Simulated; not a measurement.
# NaS2Cr, PBEsol: a self-consistent calculation at fixed positions

Program: an electronic-structure code (development build), plane waves with its own PAW datasets. The cell is a crystal's, with a point defect. It was generated, and needn't be a real material.

## Input

Lengths are in Å, energies in eV and positions fractional. Keys for the starting density, mixing and convergence are left out.

```yaml
crystal:
  lattice:
    - [1.778627, 3.094306, 0.001839]
    - [-1.795016, 3.103768, 0.026959]
    - [-0.040456, -2.035628, 6.551293]
  atoms:
    - { symbol: Na, position: [0.479239, 0.511779, 0.50607] }
    - { symbol: S, position: [0.998167, 0.971839, 0.992867] }
    - { symbol: Cr, position: [0.272603, 0.236791, 0.797522] }
    - { symbol: S, position: [0.72141, 0.72118, 0.198013] }
kpoints:
  mp_grid: { grid: [6, 6, 3], shift: [0.0, 0.5, 0.5] }
magnetization:
  spin_polarized: false
scf:
  occupations: { method: fermi_dirac, width: 0.026 }
  lower_state_search: "off"
hamiltonian:
  pseudopotentials: { kind: paw }
  xc: pbesol
basis:
  ecutwfc: 420
```

## Result

- Free energy: -6591.3407 eV per cell, -1647.8352 eV per atom (its zero depends on the PAW datasets)
- Energy extrapolated to zero smearing: -6591.3308 eV per cell
- Valence electrons: 35
- k-points at the start of the run: 54
- Spin: not polarised

Electrons near each atom are the smooth valence density's integral over a sphere (radii in Å: Na 1.40, S 1.32, Cr 1.40). The spheres may overlap, only waves up to 11 Å⁻¹ are summed, and the values aren't ionic charges.

| Atom | Electrons |
|---|---|
| Na 1 | 8.43 |
| S 2 | 5.37 |
| Cr 3 | 13.16 |
| S 4 | 5.20 |

Long-wave Fourier components of the smooth valence density, as the integral over the cell of the density times exp(-iG·r), in electrons:

| h k l | d, Å | Re | Im |
|---|---|---|---|
| 0 0 1 | 6.560 | 2.12 | 7.85 |
| 0 0 2 | 3.280 | -0.79 | 3.71 |
| 0 1 0 | 3.073 | -3.81 | -5.83 |
| 1 1 -1 | 3.057 | -6.23 | 6.22 |
| 1 0 0 | 3.048 | -5.85 | -7.52 |
| 1 1 0 | 2.964 | -2.59 | 0.58 |
| 1 0 -1 | 2.953 | -2.65 | -0.14 |
| 0 1 -1 | 2.945 | -2.00 | -3.08 |
| 0 1 1 | 2.644 | 18.2 | -1.17 |
| 1 1 -2 | 2.611 | 17.2 | 4.81 |
| 1 0 1 | 2.607 | 17.4 | -2.00 |
| 1 1 1 | 2.446 | -8.37 | -5.94 |
| 1 0 -2 | 2.439 | -8.61 | 4.33 |
| 0 1 -2 | 2.417 | -10.2 | 4.81 |

This state isn't known to be the ground state. Spin polarisation was switched off, and a magnetic state may lie much lower.
